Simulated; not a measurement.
# S4Li2Nb2, PBE with spin-orbit coupling: a self-consistent calculation at fixed positions

Program: an electronic-structure code (development build), plane waves with its own PAW datasets. The cell matches entry 1538423 of the Crystallography Open Database, at 1.025 times its volume per atom.

## Input

Lengths are in Å, energies in eV and positions fractional. Keys for the starting density, mixing and convergence are left out.

```yaml
crystal:
  lattice:
    - [1.679436, 2.908867, 0.0]
    - [-1.679436, 2.908867, 0.0]
    - [0.0, 0.0, 13.007938]
  atoms:
    - { symbol: S, position: [0.3333, 0.3334, 0.128] }
    - { symbol: S, position: [0.6666, 0.6667, 0.628] }
    - { symbol: S, position: [0.3333, 0.3334, 0.372] }
    - { symbol: S, position: [0.6667, 0.6667, 0.872] }
    - { symbol: Li, position: [0.0, 0.0, 0.0] }
    - { symbol: Li, position: [0.0, 0.0, 0.5] }
    - { symbol: Nb, position: [0.0, 0.0, 0.25], spin: 1, spin_axis: [0.0, 0.0, 1.0] }
    - { symbol: Nb, position: [0.0, 0.0, 0.75], spin: 1, spin_axis: [0.0, 0.0, 1.0] }
kpoints:
  mp_grid: { grid: [6, 6, 2], shift: [0.0, 0.0, 0.0] }
magnetization:
  noncollinear: true
  spin_orbit: true
scf:
  occupations: { method: fermi_dirac, width: 0.0348 }
hamiltonian:
  pseudopotentials: { kind: paw_fr }
  xc: pbe
basis:
  ecutwfc: 420
```

## Result

- Free energy: -13134.9321 eV per cell, -1641.8665 eV per atom (its zero depends on the PAW datasets)
- Energy extrapolated to zero smearing: -13134.9321 eV per cell
- Valence electrons: 56
- k-points at the start of the run: 42
- Spin: spinor wavefunctions, with every site's spin moment under 0.01 μB

Electrons near each atom are the smooth valence density's integral over a sphere (radii in Å: S 1.32, Li 1.40, Nb 1.40). The spheres may overlap, only waves up to 11 Å⁻¹ are summed, and the values aren't ionic charges.

| Atom | Electrons |
|---|---|
| S 1 | 5.53 |
| S 2 | 5.53 |
| S 3 | 5.53 |
| S 4 | 5.53 |
| Li 5 | 2.83 |
| Li 6 | 2.83 |
| Nb 7 | 11.45 |
| Nb 8 | 11.45 |

Long-wave Fourier components of the smooth valence density, as its integral over the cell times exp(-iG·r), in electrons:

| h k l | d, Å | Re | Im |
|---|---|---|---|
| 0 0 2 | 6.504 | -17.8 | 0.00 |
| 0 0 4 | 3.252 | 6.56 | 0.00 |
| 0 1 0 | 2.909 | 11.7 | 0.00 |
| 1 0 0 | 2.909 | 11.7 | 0.00 |
| 1 1 0 | 2.909 | 11.7 | 0.00 |
| 0 1 1 | 2.839 | -5.92 | 0.00 |
| 0 1 -1 | 2.839 | 5.92 | 0.00 |
| 1 0 1 | 2.839 | -5.92 | 0.00 |
| 1 0 -1 | 2.839 | 5.92 | 0.00 |
| 1 1 1 | 2.839 | 5.92 | 0.00 |
| 1 1 -1 | 2.839 | -5.92 | 0.00 |
| 0 1 2 | 2.655 | -8.01 | 0.00 |
| 0 1 -2 | 2.655 | -8.01 | 0.00 |
| 1 0 2 | 2.655 | -8.01 | 0.00 |

This state isn't known to be the ground state.
